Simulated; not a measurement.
# Cs2MoHg6Na, r2SCAN: a self-consistent calculation at fixed positions

Program: an electronic-structure code (development build), plane waves with its own PAW datasets. The cell is a known structure type with other elements put in, at an estimated volume. It was generated, and needn't be a real material.

## Input

Lengths are in Å, energies in eV and positions fractional. Keys for the starting density, mixing and convergence are left out.

```yaml
crystal:
  lattice:
    - [0.0, 5.23599, 5.23599]
    - [5.23599, 0.0, 5.23599]
    - [5.23599, 5.23599, 0.0]
  atoms:
    - { symbol: Cs, position: [0.75, 0.75, 0.75] }
    - { symbol: Cs, position: [0.25, 0.25, 0.25] }
    - { symbol: Mo, position: [0.5, 0.5, 0.5] }
    - { symbol: Hg, position: [0.26496, 0.73504, 0.73504] }
    - { symbol: Hg, position: [0.73504, 0.26496, 0.73504] }
    - { symbol: Hg, position: [0.73504, 0.26496, 0.26496] }
    - { symbol: Hg, position: [0.26496, 0.73504, 0.26496] }
    - { symbol: Hg, position: [0.73504, 0.73504, 0.26496] }
    - { symbol: Hg, position: [0.26496, 0.26496, 0.73504] }
    - { symbol: Na, position: [0.0, 0.0, 0.0] }
kpoints:
  mp_grid: { grid: [3, 3, 3], shift: [0.0, 0.0, 0.0] }
magnetization:
  spin_polarized: false
scf:
  occupations: { method: fermi_dirac }
  lower_state_search: "off"
hamiltonian:
  pseudopotentials: { kind: paw }
  xc: r2scan
basis:
  ecutwfc: 500
```

## Result

- Free energy: -100791.7094 eV per cell, -10079.1709 eV per atom (its zero depends on the PAW datasets)
- Energy extrapolated to zero smearing: -100791.6105 eV per cell
- Valence electrons: 161
- k-points at the start of the run: 4
- Spin: not polarised

Electrons near each atom are the smooth valence density's integral over a sphere (radii in Å: Cs 1.40, Mo 1.40, Hg 1.40, Na 1.40). The spheres may overlap, only waves up to 11 Å⁻¹ are summed, and the values aren't ionic charges.

| Atom | Electrons |
|---|---|
| Cs 1 | 6.72 |
| Cs 2 | 6.72 |
| Mo 3 | 13.29 |
| Hg 4 | 18.73 |
| Hg 5 | 18.73 |
| Hg 6 | 18.73 |
| Hg 7 | 18.73 |
| Hg 8 | 18.73 |
| Hg 9 | 18.73 |
| Na 10 | 8.57 |

Long-wave Fourier components of the smooth valence density, as its integral over the cell times exp(-iG·r), in electrons:

| h k l | d, Å | Re | Im |
|---|---|---|---|
| 0 0 1 | 6.046 | -13.8 | 0.00 |
| 0 1 0 | 6.046 | -13.8 | 0.00 |
| 1 0 0 | 6.046 | -13.8 | 0.00 |
| 1 1 1 | 6.046 | -13.8 | 0.00 |
| 0 1 1 | 5.236 | 41.8 | 0.00 |
| 1 0 1 | 5.236 | 41.8 | 0.00 |
| 1 1 0 | 5.236 | 41.8 | 0.00 |
| 0 1 -1 | 3.702 | -3.06 | 0.00 |
| 1 0 -1 | 3.702 | -3.06 | 0.00 |
| 1 1 2 | 3.702 | -3.06 | 0.00 |
| 1 2 1 | 3.702 | -3.06 | 0.00 |
| 1 -1 0 | 3.702 | -3.06 | 0.00 |
| 2 1 1 | 3.702 | -3.06 | 0.00 |
| 0 1 2 | 3.157 | 1.02 | 0.00 |

This state isn't known to be the ground state.
